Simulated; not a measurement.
# RbZn4P2, a composed functional: a self-consistent calculation at fixed positions

Program: an electronic-structure code (development build), plane waves with its own PAW datasets. The cell is a crystal's, with a point defect. It was generated, and needn't be a real material.

## Input

Lengths are in Å, energies in eV and positions fractional. Keys for the starting density, mixing and convergence are left out.

```yaml
crystal:
  lattice:
    - [4.144579, 0.039942, -0.070174]
    - [0.039942, 4.113965, 0.069132]
    - [-0.174066, 0.171479, 9.991167]
  atoms:
    - { symbol: Rb, position: [0.036542, 0.994922, 0.51554] }
    - { symbol: Zn, position: [0.029991, 0.523408, 0.155189] }
    - { symbol: Zn, position: [0.520871, 0.001747, 0.168371] }
    - { symbol: Zn, position: [0.020394, 0.491348, 0.839331] }
    - { symbol: Zn, position: [0.488851, 0.969778, 0.82938] }
    - { symbol: P, position: [0.515247, 0.515327, 0.723992] }
    - { symbol: P, position: [0.952104, 0.044992, 0.004809] }
kpoints:
  mp_grid: { grid: [4, 5, 2], shift: [0.0, 0.0, 0.5] }
magnetization:
  spin_polarized: false
scf:
  occupations: { method: gaussian, width: 0.2025 }
  lower_state_search: "off"
hamiltonian:
  pseudopotentials: { kind: paw }
  xc:
    exchange: { pbe: { weight: 1.0, kappa: 0.565, mu: 0.1812 } }
    correlation: pbe
basis:
  ecutwfc: 420
```

## Result

- Free energy: -17931.4354 eV per cell, -2561.6336 eV per atom (its zero depends on the PAW datasets)
- Energy extrapolated to zero smearing: -17931.4096 eV per cell
- Valence electrons: 67
- k-points at the start of the run: 20
- Spin: not polarised

Electrons near each atom are the smooth valence density's integral over a sphere (radii in Å: Rb 1.40, Zn 1.40, P 1.39). The spheres may overlap, only waves up to 11 Å⁻¹ are summed, and the values aren't ionic charges.

| Atom | Electrons |
|---|---|
| Rb 1 | 7.44 |
| Zn 2 | 11.05 |
| Zn 3 | 11.03 |
| Zn 4 | 11.38 |
| Zn 5 | 11.42 |
| P 6 | 4.71 |
| P 7 | 4.50 |

Long-wave Fourier components of the smooth valence density, as its integral over the cell times exp(-iG·r), in electrons:

| h k l | d, Å | Re | Im |
|---|---|---|---|
| 0 0 1 | 9.982 | 19.5 | 5.44 |
| 0 0 2 | 4.991 | -12.9 | -3.08 |
| 1 0 0 | 4.142 | 5.17 | -2.62 |
| 0 1 0 | 4.112 | 5.42 | 2.29 |
| 1 0 -1 | 3.874 | -2.13 | 2.81 |
| 0 1 1 | 3.849 | -3.84 | -2.30 |
| 1 0 1 | 3.780 | 0.04 | -1.41 |
| 0 1 -1 | 3.756 | -3.06 | 2.83 |
| 0 0 3 | 3.328 | -36.3 | -1.88 |
| 1 0 -2 | 3.244 | 9.80 | 0.62 |
| 0 1 2 | 3.228 | 6.45 | -2.18 |
| 1 0 2 | 3.134 | 11.0 | -0.11 |
| 0 1 -2 | 3.121 | 5.60 | -1.30 |
| 1 1 0 | 2.948 | -24.9 | 1.26 |

This state isn't known to be the ground state.
